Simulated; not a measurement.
# Sb2Rh2La2, a composed functional: a self-consistent calculation at fixed positions

Program: an electronic-structure code (development build), plane waves with its own PAW datasets. The cell is a known structure type with other elements put in, at an estimated volume. It was generated, and needn't be a real material.

## Input

Lengths are in Å, energies in eV and positions fractional. Keys for the starting density, mixing and convergence are left out.

```yaml
crystal:
  lattice:
    - [0.0, 4.393608, 0.0]
    - [4.393608, 0.0, 0.0]
    - [2.196804, 2.196804, -7.843855]
  atoms:
    - { symbol: Sb, position: [0.0, 0.0, 0.0] }
    - { symbol: Sb, position: [0.75, 0.25, 0.5] }
    - { symbol: Rh, position: [0.16511, 0.16511, 0.66978] }
    - { symbol: Rh, position: [0.91511, 0.41511, 0.16978] }
    - { symbol: La, position: [0.5808, 0.5808, 0.8384] }
    - { symbol: La, position: [0.3308, 0.8308, 0.3384] }
kpoints:
  mp_grid: { grid: [4, 4, 3], shift: [0.5, 0.5, 0.0] }
magnetization:
  spin_polarized: false
scf:
  occupations: { method: fermi_dirac }
  lower_state_search: "off"
hamiltonian:
  pseudopotentials: { kind: paw }
  xc:
    exchange: { pbe: { weight: 1.0, kappa: 1.153, mu: 0.178 } }
    correlation: lda
basis:
  ecutwfc: 420
```

## Result

- Free energy: -38429.3490 eV per cell, -6404.8915 eV per atom (its zero depends on the PAW datasets)
- Energy extrapolated to zero smearing: -38429.2905 eV per cell
- Valence electrons: 86
- k-points at the start of the run: 16
- Spin: not polarised

Electrons near each atom are the smooth valence density's integral over a sphere (radii in Å: Sb 1.40, Rh 1.40, La 1.40). The spheres may overlap, only waves up to 11 Å⁻¹ are summed, and the values aren't ionic charges.

| Atom | Electrons |
|---|---|
| Sb 1 | 13.44 |
| Sb 2 | 13.44 |
| Rh 3 | 16.41 |
| Rh 4 | 16.41 |
| La 5 | 8.19 |
| La 6 | 8.19 |

Long-wave Fourier components of the smooth valence density, as the integral over the cell of the density times exp(-iG·r), in electrons:

| h k l | d, Å | Re | Im |
|---|---|---|---|
| 0 1 0 | 4.231 | 4.08 | -21.1 |
| 0 1 1 | 4.231 | 4.09 | 21.1 |
| 1 0 0 | 4.231 | 21.1 | 4.08 |
| 1 0 1 | 4.231 | 21.1 | -4.09 |
| 0 0 2 | 3.922 | 2.62 | -11.5 |
| 0 1 2 | 3.364 | -6.70 | -2.15 |
| 0 1 -1 | 3.364 | -6.70 | 2.15 |
| 1 0 2 | 3.364 | 2.15 | -6.70 |
| 1 0 -1 | 3.364 | 2.15 | 6.70 |
| 1 1 0 | 2.888 | 11.1 | -24.6 |
| 1 1 2 | 2.888 | 11.1 | 24.6 |
| 1 -1 1 | 2.888 | 11.1 | 24.6 |
| 1 -1 -1 | 2.888 | 11.1 | -24.6 |
| 0 1 3 | 2.553 | 24.1 | 4.48 |

This state isn't known to be the ground state.
